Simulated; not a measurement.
# Cl6Sc2Cs2, PBE: a self-consistent calculation at fixed positions

Program: an electronic-structure code (development build), plane waves with its own PAW datasets. The cell is strained, with displaced atoms. It was generated, and needn't be a real material.

## Input

Lengths are in Å, energies in eV and positions fractional. Keys for the starting density, mixing and convergence are left out.

```yaml
crystal:
  lattice:
    - [7.16234, -0.122852, 0.021715]
    - [-3.687563, 6.544769, 0.231608]
    - [0.01786, 0.230265, 5.720632]
  atoms:
    - { symbol: Cl, position: [0.132537, 0.808806, 0.21194] }
    - { symbol: Cl, position: [0.31101, 0.195325, 0.753408] }
    - { symbol: Cl, position: [0.135166, 0.286201, 0.257291] }
    - { symbol: Cl, position: [0.834084, 0.178632, 0.741366] }
    - { symbol: Cl, position: [0.636344, 0.810318, 0.259072] }
    - { symbol: Cl, position: [0.791712, 0.685137, 0.733618] }
    - { symbol: Sc, position: [0.985489, 0.013873, 0.008224] }
    - { symbol: Sc, position: [0.990288, 0.979317, 0.503519] }
    - { symbol: Cs, position: [0.299979, 0.643325, 0.790496] }
    - { symbol: Cs, position: [0.632868, 0.30341, 0.222014] }
kpoints:
  mp_grid: { grid: [3, 3, 3], shift: [0.0, 0.5, 0.5] }
magnetization:
  spin_polarized: false
scf:
  occupations: { method: fermi_dirac }
  lower_state_search: "off"
hamiltonian:
  pseudopotentials: { kind: paw }
  xc: pbe
basis:
  ecutwfc: 420
```

## Result

- Free energy: -22108.6456 eV per cell, -2210.8646 eV per atom (its zero depends on the PAW datasets)
- Energy extrapolated to zero smearing: -22108.5667 eV per cell
- Valence electrons: 82
- k-points at the start of the run: 14
- Spin: not polarised

Electrons near each atom are the smooth valence density's integral over a sphere (radii in Å: Cl 1.28, Sc 1.40, Cs 1.40). The spheres may overlap, only waves up to 11 Å⁻¹ are summed, and the values aren't ionic charges.

| Atom | Electrons |
|---|---|
| Cl 1 | 6.27 |
| Cl 2 | 6.31 |
| Cl 3 | 6.38 |
| Cl 4 | 6.28 |
| Cl 5 | 6.27 |
| Cl 6 | 6.34 |
| Sc 7 | 9.94 |
| Sc 8 | 9.98 |
| Cs 9 | 6.70 |
| Cs 10 | 6.69 |

Long-wave Fourier components of the smooth valence density, as its integral over the cell times exp(-iG·r), in electrons:

| h k l | d, Å | Re | Im |
|---|---|---|---|
| 0 1 0 | 6.465 | 17.7 | -0.90 |
| 1 -1 0 | 6.355 | 21.2 | 2.87 |
| 1 0 0 | 6.175 | 18.5 | 1.06 |
| 0 0 1 | 5.708 | 2.72 | -0.22 |
| 0 1 1 | 4.454 | -0.13 | -3.20 |
| 1 -1 -1 | 4.314 | -0.38 | -0.51 |
| 1 0 1 | 4.287 | -0.27 | -1.89 |
| 1 -1 1 | 4.183 | -3.92 | 1.98 |
| 0 1 -1 | 4.123 | -1.08 | 1.36 |
| 1 0 -1 | 4.102 | -0.53 | -2.23 |
| 1 -2 0 | 3.749 | 14.5 | 0.54 |
| 1 1 0 | 3.639 | 14.0 | 1.68 |
| 2 -1 0 | 3.580 | 13.4 | 2.51 |
| 0 2 0 | 3.233 | -7.56 | -2.04 |

This state isn't known to be the ground state.
